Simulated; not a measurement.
# KCsCl6Re, r2SCAN: a self-consistent calculation at fixed positions

Program: an electronic-structure code (development build), plane waves with its own PAW datasets. The cell is a crystal's, with a point defect. It was generated, and needn't be a real material.

## Input

Lengths are in Å, energies in eV and positions fractional. Keys for the starting density, mixing and convergence are left out.

```yaml
crystal:
  lattice:
    - [0.090897, 4.814719, 4.884658]
    - [5.355492, -0.271479, 5.247034]
    - [5.138443, 4.960046, -0.05443]
  atoms:
    - { symbol: K, position: [0.276288, 0.241486, 0.245129] }
    - { symbol: Cs, position: [0.752675, 0.760777, 0.756907] }
    - { symbol: Cl, position: [0.783761, 0.245471, 0.227682] }
    - { symbol: Cl, position: [0.234256, 0.771661, 0.20975] }
    - { symbol: Cl, position: [0.230453, 0.787891, 0.781589] }
    - { symbol: Cl, position: [0.798086, 0.211738, 0.749038] }
    - { symbol: Cl, position: [0.231068, 0.225407, 0.761998] }
    - { symbol: Cl, position: [0.764889, 0.765142, 0.267683] }
    - { symbol: Re, position: [0.024393, 0.005145, 0.988309] }
kpoints:
  mp_grid: { grid: [3, 3, 3], shift: [0.0, 0.0, 0.5] }
magnetization:
  spin_polarized: false
scf:
  occupations: { method: fermi_dirac }
  lower_state_search: "off"
hamiltonian:
  pseudopotentials: { kind: paw }
  xc: r2scan
basis:
  ecutwfc: 500
```

## Result

- Free energy: -24622.5755 eV per cell, -2735.8417 eV per atom (its zero depends on the PAW datasets)
- Energy extrapolated to zero smearing: -24622.3957 eV per cell
- Valence electrons: 75
- k-points at the start of the run: 14
- Spin: not polarised

Electrons near each atom are the smooth valence density's integral over a sphere (radii in Å: K 1.40, Cs 1.40, Cl 1.28, Re 1.40). The spheres may overlap, only waves up to 11 Å⁻¹ are summed, and the values aren't ionic charges.

| Atom | Electrons |
|---|---|
| K 1 | 7.77 |
| Cs 2 | 6.69 |
| Cl 3 | 6.22 |
| Cl 4 | 6.38 |
| Cl 5 | 6.37 |
| Cl 6 | 6.29 |
| Cl 7 | 6.37 |
| Cl 8 | 6.22 |
| Re 9 | 13.93 |

Long-wave Fourier components of the smooth valence density, as its integral over the cell times exp(-iG·r), in electrons:

| h k l | d, Å | Re | Im |
|---|---|---|---|
| 0 1 0 | 6.222 | 18.9 | -1.19 |
| 0 0 1 | 5.887 | 16.1 | 0.10 |
| 1 1 1 | 5.789 | 18.1 | -0.71 |
| 1 0 0 | 5.657 | 16.5 | -2.77 |
| 0 1 1 | 5.194 | 10.4 | 3.31 |
| 1 1 0 | 5.074 | 10.0 | -3.59 |
| 1 0 1 | 5.010 | 10.5 | -1.65 |
| 1 2 1 | 3.740 | 12.0 | 1.38 |
| 0 1 -1 | 3.719 | 11.4 | -2.14 |
| 1 -1 0 | 3.644 | 11.7 | -1.66 |
| 1 1 2 | 3.568 | 11.2 | -2.58 |
| 1 0 -1 | 3.528 | 10.4 | -5.89 |
| 2 1 1 | 3.428 | 10.5 | -5.72 |
| 0 2 1 | 3.211 | 8.09 | 3.23 |

This state isn't known to be the ground state.
